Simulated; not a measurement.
# Te, PBE: a self-consistent calculation at fixed positions

Program: an electronic-structure code (development build), plane waves with its own PAW datasets. The system is an isolated atom, molecule or cluster in a periodic box.

## Input

Lengths are in Å, energies in eV and positions fractional. Keys for the starting density, mixing and convergence are left out.

```yaml
crystal:
  lattice:
    - [7.45222, 0.0, 0.0]
    - [0.0, 8.643119, 0.0]
    - [0.0, 0.0, 6.661425]
  atoms:
    - { symbol: Te, position: [0.181419, 0.436465, 0.638158] }
kpoints:
  mp_grid: { grid: [1, 1, 1], shift: [0.0, 0.0, 0.0] }
magnetization:
  spin_polarized: false
scf:
  occupations: { method: fermi_dirac }
  lower_state_search: "off"
hamiltonian:
  pseudopotentials: { kind: paw }
  xc: pbe
basis:
  ecutwfc: 420
```

## Result

- Free energy: -6977.1457 eV per cell, -6977.1457 eV per atom (its zero depends on the PAW datasets)
- Energy extrapolated to zero smearing: -6976.9548 eV per cell
- Valence electrons: 16
- k-points at the start of the run: 1
- Spin: not polarised

Electrons near each atom are the smooth valence density's integral over a sphere (radii in Å: Te 1.40). The spheres may overlap, only waves up to 11 Å⁻¹ are summed, and the values aren't ionic charges.

| Atom | Electrons |
|---|---|
| Te 1 | 13.82 |

Long-wave Fourier components of the smooth valence density, as its integral over the cell times exp(-iG·r), in electrons:

| h k l | d, Å | Re | Im |
|---|---|---|---|
| 0 1 0 | 8.643 | -13.6 | -5.74 |
| 1 0 0 | 7.452 | 6.01 | -13.1 |
| 0 0 1 | 6.661 | -9.08 | 10.7 |
| 1 1 0 | 5.644 | -9.86 | 9.02 |
| 1 -1 0 | 5.644 | -0.42 | 13.3 |
| 0 1 1 | 5.276 | 11.7 | -5.90 |
| 0 1 -1 | 5.276 | 3.91 | 12.5 |
| 1 0 1 | 4.966 | 5.40 | 11.6 |
| 1 0 -1 | 4.966 | -12.3 | 3.43 |
| 0 2 0 | 4.322 | 8.33 | 8.55 |
| 1 1 1 | 4.306 | -0.45 | -11.9 |
| 1 1 -1 | 4.306 | 11.8 | 1.52 |
| 1 -1 1 | 4.306 | -8.87 | -8.00 |
| 1 -1 -1 | 4.306 | 9.35 | -7.42 |

This state isn't known to be the ground state.
